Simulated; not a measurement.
# Gd3B6Co9, PBE: a self-consistent calculation at fixed positions

Program: an electronic-structure code (development build), plane waves with its own PAW datasets. The cell is a slab in vacuum. It was generated, and needn't be a real material.

## Input

Lengths are in Å, energies in eV and positions fractional. Keys for the starting density, mixing and convergence are left out.

```yaml
crystal:
  lattice:
    - [5.089309, 0.0, 0.0]
    - [-0.049835, 3.053133, 0.0]
    - [0.0, 0.0, 24.640601]
  atoms:
    - { symbol: Gd, position: [0.085799, 0.017983, 0.030623] }
    - { symbol: Gd, position: [0.556117, 0.999117, 0.202915] }
    - { symbol: Gd, position: [0.038278, 0.068319, 0.401232] }
    - { symbol: B, position: [0.604824, 0.025988, 0.084278] }
    - { symbol: B, position: [0.072419, 0.068641, 0.269582] }
    - { symbol: B, position: [0.54271, 0.010167, 0.440638] }
    - { symbol: B, position: [0.059257, 0.993888, 0.155961] }
    - { symbol: B, position: [0.503395, 0.058631, 0.326302] }
    - { symbol: B, position: [0.037318, 0.086008, 0.505821] }
    - { symbol: Co, position: [0.842709, 0.563834, 0.116325] }
    - { symbol: Co, position: [0.30515, 0.539434, 0.302207] }
    - { symbol: Co, position: [0.786446, 0.62484, 0.472335] }
    - { symbol: Co, position: [0.309922, 0.512771, 0.117978] }
    - { symbol: Co, position: [0.791834, 0.525968, 0.297572] }
    - { symbol: Co, position: [0.276663, 0.57529, 0.466727] }
    - { symbol: Co, position: [0.539824, 0.456601, 0.0231] }
    - { symbol: Co, position: [0.075851, 0.514894, 0.205419] }
    - { symbol: Co, position: [0.52093, 0.552978, 0.385907] }
kpoints:
  mp_grid: { grid: [4, 6, 1], shift: [0.0, 0.0, 0.0] }
magnetization:
  spin_polarized: false
scf:
  occupations: { method: fermi_dirac }
  lower_state_search: "off"
hamiltonian:
  pseudopotentials: { kind: paw }
  xc: pbe
basis:
  ecutwfc: 420
```

## Result

- Free energy: -75046.9568 eV per cell, -4169.2754 eV per atom (its zero depends on the PAW datasets)
- Energy extrapolated to zero smearing: -75045.6333 eV per cell
- Valence electrons: 225
- k-points at the start of the run: 14
- Spin: not polarised

Electrons near each atom are the smooth valence density's integral over a sphere (radii in Å: Gd 1.40, B 1.15, Co 1.39). The spheres may overlap, only waves up to 11 Å⁻¹ are summed, and the values aren't ionic charges.

| Atom | Electrons |
|---|---|
| Gd 1 | 16.02 |
| Gd 2 | 16.01 |
| Gd 3 | 16.28 |
| B 4 | 2.85 |
| B 5 | 2.83 |
| B 6 | 3.19 |
| B 7 | 3.17 |
| B 8 | 3.11 |
| B 9 | 2.52 |
| Co 10 | 17.29 |
| Co 11 | 17.51 |
| Co 12 | 17.22 |
| Co 13 | 17.04 |
| Co 14 | 16.90 |
| Co 15 | 17.28 |
| Co 16 | 16.63 |
| Co 17 | 17.37 |
| Co 18 | 17.45 |

Long-wave Fourier components of the smooth valence density, as its integral over the cell times exp(-iG·r), in electrons:

| h k l | d, Å | Re | Im |
|---|---|---|---|
| 0 0 1 | 24.641 | -4.98 | -132 |
| 0 0 2 | 12.320 | 19.4 | 1.50 |
| 0 0 3 | 8.213 | -5.98 | -51.1 |
| 0 0 4 | 6.160 | 11.9 | 6.73 |
| 1 0 0 | 5.089 | -0.92 | -8.66 |
| 1 0 1 | 4.984 | -6.14 | -1.82 |
| 1 0 -1 | 4.984 | 4.48 | -3.20 |
| 0 0 5 | 4.928 | -2.54 | -29.8 |
| 1 0 2 | 4.703 | -1.34 | -9.38 |
| 1 0 -2 | 4.703 | 0.88 | 7.71 |
| 1 0 3 | 4.326 | -18.2 | 1.12 |
| 1 0 -3 | 4.326 | -11.8 | -1.79 |
| 0 0 6 | 4.107 | 14.9 | 13.9 |
| 1 0 4 | 3.923 | 5.41 | 6.81 |

This state isn't known to be the ground state.
